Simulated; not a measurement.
# Nb5Sr2O9, PBE: a self-consistent calculation at fixed positions

Program: an electronic-structure code (development build), plane waves with its own PAW datasets. The cell is strained, with displaced atoms. It was generated, and needn't be a real material.

## Input

Lengths are in Å, energies in eV and positions fractional. Keys for the starting density, mixing and convergence are left out.

```yaml
crystal:
  lattice:
    - [4.05262, 0.026222, -0.133004]
    - [0.026222, 4.140851, -0.017889]
    - [-0.386759, -0.05202, 11.572407]
  atoms:
    - { symbol: Nb, position: [0.993846, 0.506055, 0.505454] }
    - { symbol: Nb, position: [0.519927, 0.980286, 0.512218] }
    - { symbol: Nb, position: [0.506538, 0.49825, 0.315206] }
    - { symbol: Nb, position: [0.473697, 0.521732, 0.676298] }
    - { symbol: Nb, position: [0.485013, 0.493403, 0.998716] }
    - { symbol: Sr, position: [0.969578, 0.015298, 0.173051] }
    - { symbol: Sr, position: [0.99403, 0.995453, 0.823088] }
    - { symbol: O, position: [0.448744, 0.992036, 0.983872] }
    - { symbol: O, position: [0.986082, 0.48434, 0.99339] }
    - { symbol: O, position: [0.475978, 0.492371, 0.165612] }
    - { symbol: O, position: [0.485125, 0.483989, 0.836163] }
    - { symbol: O, position: [0.493468, 0.998099, 0.33065] }
    - { symbol: O, position: [0.991499, 0.480632, 0.319038] }
    - { symbol: O, position: [0.508625, 0.034991, 0.671611] }
    - { symbol: O, position: [0.991398, 0.505801, 0.658464] }
    - { symbol: O, position: [0.994971, 0.968838, 0.497395] }
kpoints:
  mp_grid: { grid: [5, 4, 2], shift: [0.5, 0.0, 0.0] }
magnetization:
  spin_polarized: false
scf:
  occupations: { method: fermi_dirac }
  lower_state_search: "off"
hamiltonian:
  pseudopotentials: { kind: paw }
  xc: pbe
basis:
  ecutwfc: 420
```

## Result

- Free energy: -34969.4241 eV per cell, -2185.5890 eV per atom (its zero depends on the PAW datasets)
- Energy extrapolated to zero smearing: -34969.3440 eV per cell
- Valence electrons: 139
- k-points at the start of the run: 22
- Spin: not polarised

Electrons near each atom are the smooth valence density's integral over a sphere (radii in Å: Nb 1.40, Sr 1.40, O 0.95). The spheres may overlap, only waves up to 11 Å⁻¹ are summed, and the values aren't ionic charges.

| Atom | Electrons |
|---|---|
| Nb 1 | 12.54 |
| Nb 2 | 12.33 |
| Nb 3 | 12.55 |
| Nb 4 | 12.41 |
| Nb 5 | 12.23 |
| Sr 6 | 8.06 |
| Sr 7 | 8.07 |
| O 8 | 5.72 |
| O 9 | 5.74 |
| O 10 | 5.98 |
| O 11 | 5.91 |
| O 12 | 5.79 |
| O 13 | 5.82 |
| O 14 | 5.91 |
| O 15 | 6.00 |
| O 16 | 5.92 |

Long-wave Fourier components of the smooth valence density, as its integral over the cell times exp(-iG·r), in electrons:

| h k l | d, Å | Re | Im |
|---|---|---|---|
| 0 0 1 | 11.553 | -13.8 | 1.65 |
| 0 0 2 | 5.777 | 8.65 | -1.98 |
| 0 1 0 | 4.141 | -19.8 | 0.30 |
| 1 0 0 | 4.046 | -19.1 | -0.72 |
| 0 1 -1 | 3.908 | -4.13 | -4.56 |
| 1 0 -1 | 3.900 | -7.42 | -2.51 |
| 0 1 1 | 3.888 | -6.86 | -2.36 |
| 0 0 3 | 3.851 | 10.7 | 8.03 |
| 1 0 1 | 3.742 | -3.80 | -4.14 |
| 1 0 -2 | 3.422 | 5.61 | 0.00 |
| 0 1 -2 | 3.378 | 4.26 | 1.20 |
| 0 1 2 | 3.352 | 5.09 | 3.75 |
| 1 0 2 | 3.216 | 5.64 | -0.58 |
| 1 1 0 | 2.912 | 2.63 | 1.98 |

This state isn't known to be the ground state.
